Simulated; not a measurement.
# B2Na2As4K4, a composed functional: a self-consistent calculation at fixed positions

Program: an electronic-structure code (development build), plane waves with its own PAW datasets. The cell is a known structure type with other elements put in, at an estimated volume. It was generated, and needn't be a real material.

## Input

Lengths are in Å, energies in eV and positions fractional. Keys for the starting density, mixing and convergence are left out.

```yaml
crystal:
  lattice:
    - [0.0, 5.093531, 0.0]
    - [6.394223, -2.546765, 0.0]
    - [-0.064923, 2.546765, -10.558761]
  atoms:
    - { symbol: B, position: [0.5, 0.0, 0.0] }
    - { symbol: Na, position: [0.29713, 0.46063, 0.86637] }
    - { symbol: Na, position: [0.70287, 0.53937, 0.13363] }
    - { symbol: As, position: [0.46684, 0.30779, 0.37411] }
    - { symbol: As, position: [0.53316, 0.69221, 0.62589] }
    - { symbol: K, position: [0.01732, 0.8547, 0.82006] }
    - { symbol: K, position: [0.98268, 0.1453, 0.17994] }
    - { symbol: B, position: [0.5, 0.5, 0.5] }
    - { symbol: As, position: [0.33593, 0.76023, 0.08837] }
    - { symbol: As, position: [0.66407, 0.23977, 0.91163] }
    - { symbol: K, position: [0.17723, 0.7629, 0.40844] }
    - { symbol: K, position: [0.82277, 0.2371, 0.59156] }
kpoints:
  mp_grid: { grid: [4, 3, 2], shift: [0.0, 0.5, 0.0] }
magnetization:
  spin_polarized: false
scf:
  occupations: { method: fermi_dirac, width: 0.0118 }
  lower_state_search: "off"
hamiltonian:
  pseudopotentials: { kind: paw }
  xc: { exchange: { pbe: 0.77, rpbe: 0.23 }, correlation: pbe }
basis:
  ecutwfc: 420
```

## Result

- Free energy: -28875.1826 eV per cell, -2406.2652 eV per atom (its zero depends on the PAW datasets)
- Energy extrapolated to zero smearing: -28875.1826 eV per cell
- Valence electrons: 120
- k-points at the start of the run: 14
- Spin: not polarised

Electrons near each atom are the smooth valence density's integral over a sphere (radii in Å: B 1.15, Na 1.40, As 1.40, K 1.40). The spheres may overlap, only waves up to 11 Å⁻¹ are summed, and the values aren't ionic charges.

| Atom | Electrons |
|---|---|
| B 1 | 3.16 |
| Na 2 | 8.29 |
| Na 3 | 8.29 |
| As 4 | 14.36 |
| As 5 | 14.36 |
| K 6 | 7.82 |
| K 7 | 7.82 |
| B 8 | 3.16 |
| As 9 | 14.38 |
| As 10 | 14.38 |
| K 11 | 7.83 |
| K 12 | 7.83 |

Long-wave Fourier components of the smooth valence density, as the integral over the cell of the density times exp(-iG·r), in electrons:

| h k l | d, Å | Re | Im |
|---|---|---|---|
| 0 0 1 | 10.559 | 8.83 | 0.00 |
| 0 1 0 | 6.394 | -13.4 | 0.00 |
| 0 1 -1 | 5.484 | 8.73 | 0.00 |
| 0 1 1 | 5.455 | 2.01 | 0.00 |
| 0 0 2 | 5.279 | 11.2 | 0.00 |
| 1 -1 1 | 4.620 | -27.2 | 0.00 |
| 1 0 0 | 4.620 | -27.2 | 0.00 |
| 1 0 1 | 4.615 | -5.48 | 0.00 |
| 1 -1 0 | 4.615 | -5.48 | 0.00 |
| 0 1 -2 | 4.083 | -30.7 | 0.00 |
| 0 1 2 | 4.059 | 26.3 | 0.00 |
| 1 0 -1 | 3.931 | 12.3 | 0.00 |
| 1 -1 2 | 3.931 | 12.3 | 0.00 |
| 1 0 2 | 3.923 | -2.10 | 0.00 |

This state isn't known to be the ground state.
